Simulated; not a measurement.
# InSe2Ag, PBE: a self-consistent calculation at fixed positions

Program: an electronic-structure code (development build), plane waves with its own PAW datasets. The cell is a known structure type with other elements put in, at an estimated volume. It was generated, and needn't be a real material.

## Input

Lengths are in Å, energies in eV and positions fractional. Keys for the starting density, mixing and convergence are left out.

```yaml
crystal:
  lattice:
    - [0.0, -2.023746, 3.32238]
    - [1.073916, -1.715303, -3.32238]
    - [7.046043, 0.0, 0.0]
  atoms:
    - { symbol: In, position: [0.0, 0.0, 0.0] }
    - { symbol: Se, position: [0.735, 0.47, 0.795] }
    - { symbol: Se, position: [0.265, 0.53, 0.205] }
    - { symbol: Ag, position: [0.5, 0.0, 0.5] }
kpoints:
  mp_grid: { grid: [5, 6, 3], shift: [0.0, 0.0, 0.0] }
magnetization:
  spin_polarized: false
scf:
  occupations: { method: fermi_dirac }
  lower_state_search: "off"
hamiltonian:
  pseudopotentials: { kind: paw }
  xc: pbe
basis:
  ecutwfc: 420
```

## Result

- Free energy: -24127.2001 eV per cell, -6031.8000 eV per atom (its zero depends on the PAW datasets)
- Energy extrapolated to zero smearing: -24127.1939 eV per cell
- Valence electrons: 64
- k-points at the start of the run: 46
- Spin: not polarised

Electrons near each atom are the smooth valence density's integral over a sphere (radii in Å: In 1.40, Se 1.40, Ag 1.40). The spheres may overlap, only waves up to 11 Å⁻¹ are summed, and the values aren't ionic charges.

| Atom | Electrons |
|---|---|
| In 1 | 11.65 |
| Se 2 | 15.14 |
| Se 3 | 15.14 |
| Ag 4 | 17.83 |

Long-wave Fourier components of the smooth valence density, as the integral over the cell of the density times exp(-iG·r), in electrons:

| h k l | d, Å | Re | Im |
|---|---|---|---|
| 0 0 1 | 6.678 | 2.19 | 0.00 |
| 0 0 2 | 3.339 | 2.16 | 0.00 |
| 1 0 0 | 3.322 | -7.54 | 0.00 |
| 0 1 1 | 3.322 | -7.54 | 0.00 |
| 1 -1 0 | 3.322 | -7.54 | 0.00 |
| 1 0 1 | 3.193 | -1.18 | 0.00 |
| 1 -1 -1 | 3.193 | -1.18 | 0.00 |
| 0 1 0 | 3.193 | -1.18 | 0.00 |
| 0 1 2 | 2.796 | 38.4 | 0.00 |
| 1 0 -1 | 2.796 | 38.4 | 0.00 |
| 1 -1 1 | 2.796 | 38.4 | 0.00 |
| 1 0 2 | 2.579 | -13.6 | 0.00 |
| 0 1 -1 | 2.579 | -13.6 | 0.00 |
| 1 -1 -2 | 2.579 | -13.6 | 0.00 |

This state isn't known to be the ground state.
